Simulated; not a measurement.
# HgO2Cs2, LDA: a self-consistent calculation at fixed positions

Program: an electronic-structure code (development build), plane waves with its own PAW datasets. The cell is a known structure type with other elements put in, at an estimated volume. It was generated, and needn't be a real material.

## Input

Lengths are in Å, energies in eV and positions fractional. Keys for the starting density, mixing and convergence are left out.

```yaml
crystal:
  lattice:
    - [0.0, 4.170416, 0.0]
    - [4.170416, 0.0, 0.0]
    - [2.085208, 2.085208, -7.173539]
  atoms:
    - { symbol: Hg, position: [0.0, 0.0, 0.0] }
    - { symbol: O, position: [0.1387, 0.1387, 0.7226] }
    - { symbol: O, position: [0.8613, 0.8613, 0.2774] }
    - { symbol: Cs, position: [0.333, 0.333, 0.334] }
    - { symbol: Cs, position: [0.667, 0.667, 0.666] }
kpoints:
  mp_grid: { grid: [5, 5, 3], shift: [0.5, 0.5, 0.5] }
magnetization:
  spin_polarized: false
scf:
  occupations: { method: fermi_dirac }
  lower_state_search: "off"
hamiltonian:
  pseudopotentials: { kind: paw }
  xc: lda
basis:
  ecutwfc: 420
```

## Result

- Free energy: -25643.0660 eV per cell, -5128.6132 eV per atom (its zero depends on the PAW datasets)
- Energy extrapolated to zero smearing: -25643.0660 eV per cell
- Valence electrons: 50
- k-points at the start of the run: 24
- Spin: not polarised

Electrons near each atom are the smooth valence density's integral over a sphere (radii in Å: Hg 1.40, O 0.95, Cs 1.40). The spheres may overlap, only waves up to 11 Å⁻¹ are summed, and the values aren't ionic charges.

| Atom | Electrons |
|---|---|
| Hg 1 | 18.83 |
| O 2 | 5.55 |
| O 3 | 5.55 |
| Cs 4 | 6.71 |
| Cs 5 | 6.71 |

Long-wave Fourier components of the smooth valence density, as its integral over the cell times exp(-iG·r), in electrons:

| h k l | d, Å | Re | Im |
|---|---|---|---|
| 0 0 1 | 7.173 | 8.82 | 0.00 |
| 0 1 0 | 4.005 | 17.1 | 0.00 |
| 0 1 1 | 4.005 | 17.1 | 0.00 |
| 1 0 0 | 4.005 | 17.1 | 0.00 |
| 1 0 1 | 4.005 | 17.1 | 0.00 |
| 0 0 2 | 3.587 | 0.46 | 0.00 |
| 0 1 2 | 3.143 | 11.4 | 0.00 |
| 0 1 -1 | 3.143 | 11.4 | 0.00 |
| 1 0 2 | 3.143 | 11.4 | 0.00 |
| 1 0 -1 | 3.143 | 11.4 | 0.00 |
| 1 1 1 | 2.949 | 26.9 | 0.00 |
| 1 -1 0 | 2.949 | 26.9 | 0.00 |
| 1 1 0 | 2.728 | 7.53 | 0.00 |
| 1 1 2 | 2.728 | 7.53 | 0.00 |

This state isn't known to be the ground state.
